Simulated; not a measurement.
# K2Cl2B2F8, a composed functional: a self-consistent calculation at fixed positions

Program: an electronic-structure code (development build), plane waves with its own PAW datasets. The cell is a known structure type with other elements put in, at an estimated volume, with no exact symmetry. It was generated, and needn't be a real material.

## Input

Lengths are in Å, energies in eV and positions fractional. Keys for the starting density, mixing and convergence are left out.

```yaml
crystal:
  lattice:
    - [5.30171609, -0.05934933, -0.12823841]
    - [-0.10615532, 9.49487339, -0.00291746]
    - [-0.11612068, -0.00147748, 4.58249345]
  atoms:
    - { symbol: K, position: [2.0e-05, 0.702489, 0.982552] }
    - { symbol: K, position: [0.498937, 0.299432, 0.476191] }
    - { symbol: Cl, position: [0.496993, 0.521128, 0.989269] }
    - { symbol: Cl, position: [0.002995, 0.48089, 0.485671] }
    - { symbol: B, position: [0.49771, 0.867924, 0.402983] }
    - { symbol: B, position: [0.998477, 0.133251, 0.901383] }
    - { symbol: F, position: [0.496774, 0.857809, 0.105362] }
    - { symbol: F, position: [0.996896, 0.143589, 0.604191] }
    - { symbol: F, position: [0.280656, 0.797372, 0.47284] }
    - { symbol: F, position: [0.221309, 0.200914, 0.964643] }
    - { symbol: F, position: [0.720725, 0.798707, 0.468065] }
    - { symbol: F, position: [0.776371, 0.199326, 0.96477] }
    - { symbol: F, position: [0.498421, 0.008214, 0.480184] }
    - { symbol: F, position: [0.004467, 0.990906, 0.975216] }
kpoints:
  mp_grid: { grid: [4, 2, 4], shift: [0.5, 0.5, 0.5] }
magnetization:
  spin_polarized: false
scf:
  occupations: { method: fermi_dirac }
  lower_state_search: "off"
hamiltonian:
  pseudopotentials: { kind: paw }
  xc:
    exchange: { pbe: { weight: 1.0, kappa: 0.794, mu: 0.266 } }
    correlation: lyp
basis:
  ecutwfc: 420
```

## Result

- Free energy: -12113.0345 eV per cell, -865.2167 eV per atom (its zero depends on the PAW datasets)
- Energy extrapolated to zero smearing: -12112.8271 eV per cell
- Valence electrons: 94
- k-points at the start of the run: 16
- Spin: not polarised

Electrons near each atom are the smooth valence density's integral over a sphere (radii in Å: K 1.40, Cl 1.28, B 1.15, F 0.96). The spheres may overlap, only waves up to 11 Å⁻¹ are summed, and the values aren't ionic charges.

| Atom | Electrons |
|---|---|
| K 1 | 7.82 |
| K 2 | 7.82 |
| Cl 3 | 5.96 |
| Cl 4 | 5.96 |
| B 5 | 6.57 |
| B 6 | 6.58 |
| F 7 | 6.81 |
| F 8 | 6.82 |
| F 9 | 6.84 |
| F 10 | 6.85 |
| F 11 | 6.82 |
| F 12 | 6.82 |
| F 13 | 6.81 |
| F 14 | 6.79 |

Long-wave Fourier components of the smooth valence density, as its integral over the cell times exp(-iG·r), in electrons:

| h k l | d, Å | Re | Im |
|---|---|---|---|
| 0 1 0 | 9.493 | 16.3 | 0.15 |
| 1 0 0 | 5.296 | -0.20 | -0.49 |
| 0 2 0 | 4.747 | -12.3 | -0.14 |
| 1 -1 0 | 4.670 | -0.24 | 4.83 |
| 1 1 0 | 4.581 | 0.20 | -4.68 |
| 0 0 1 | 4.578 | -0.12 | 0.24 |
| 0 1 -1 | 4.126 | -10.1 | -4.10 |
| 0 1 1 | 4.122 | 10.4 | -3.10 |
| 1 -2 0 | 3.575 | -0.34 | 19.6 |
| 1 0 -1 | 3.552 | 11.7 | -12.3 |
| 1 2 0 | 3.496 | 0.31 | -19.8 |
| 1 0 1 | 3.382 | 11.4 | 11.6 |
| 1 -1 -1 | 3.342 | 13.0 | -7.68 |
| 1 1 -1 | 3.311 | 12.5 | -7.43 |

This state isn't known to be the ground state.
